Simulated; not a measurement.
# Mg2Se2, a composed functional: a self-consistent calculation at fixed positions

Program: an electronic-structure code (development build), plane waves with its own PAW datasets. The cell is a known structure type with other elements put in, then strained and with its atoms displaced. It was generated, and needn't be a real material.

## Input

Lengths are in Å, energies in eV and positions fractional. Keys for the starting density, mixing and convergence are left out.

```yaml
crystal:
  lattice:
    - [3.842951, 0.04484, 0.013785]
    - [-1.882643, 3.348671, -0.041283]
    - [0.022522, -0.064879, 6.306255]
  atoms:
    - { symbol: Mg, position: [0.037174, 0.988681, 0.02299] }
    - { symbol: Mg, position: [0.979119, 0.958608, 0.525123] }
    - { symbol: Se, position: [0.35146, 0.601554, 0.252176] }
    - { symbol: Se, position: [0.63922, 0.348941, 0.73623] }
kpoints:
  mp_grid: { grid: [3, 3, 2], shift: [0, 0, 0] }
magnetization:
  spin_polarized: false
scf:
  occupations: { method: methfessel_paxton, width: 0.0315 }
hamiltonian:
  pseudopotentials: { kind: paw }
  xc: { exchange: pbesol, correlation: pbesol, exx: { coeff: 0.235 } }
basis:
  ecutwfc: 420
```

## Result

The hybrid ran on the mesh above. Its free energy and density were then corrected to a 5×5×3 mesh, by adding the change that a PBEsol run showed between the two meshes.

- Free energy: -14711.6492 eV per cell, -3677.9123 eV per atom (its zero depends on the PAW datasets)
- Valence electrons: 52
- k-points at the start of the run: 10
- Spin: not polarised

Electrons near each atom are the smooth valence density's integral over a sphere (radii in Å: Mg 1.40, Se 1.40). The spheres may overlap, only waves up to 11 Å⁻¹ are summed, and the values aren't ionic charges.

| Atom | Electrons |
|---|---|
| Mg 1 | 8.92 |
| Mg 2 | 9.01 |
| Se 3 | 15.17 |
| Se 4 | 15.19 |

Long-wave Fourier components of the smooth valence density, as its integral over the cell times exp(-iG·r), in electrons:

| h k l | d, Å | Re | Im |
|---|---|---|---|
| 0 0 1 | 6.305 | -1.45 | 0.06 |
| 1 0 0 | 3.372 | -0.04 | -1.17 |
| 0 1 0 | 3.370 | -1.82 | -0.14 |
| 1 -1 0 | 3.305 | 11.4 | -2.78 |
| 0 0 2 | 3.153 | -8.75 | -6.01 |
| 0 1 -1 | 2.998 | -14.3 | -3.12 |
| 1 0 -1 | 2.978 | 18.0 | -2.79 |
| 1 0 1 | 2.969 | -16.9 | -3.53 |
| 1 -1 1 | 2.947 | 21.0 | -2.98 |
| 0 1 1 | 2.947 | 15.9 | 1.85 |
| 1 -1 -1 | 2.907 | -20.9 | 2.10 |
| 0 1 -2 | 2.326 | 24.8 | 6.76 |
| 1 0 -2 | 2.307 | 21.3 | 2.66 |
| 1 -1 2 | 2.300 | 11.2 | -6.23 |

This state isn't known to be the ground state.
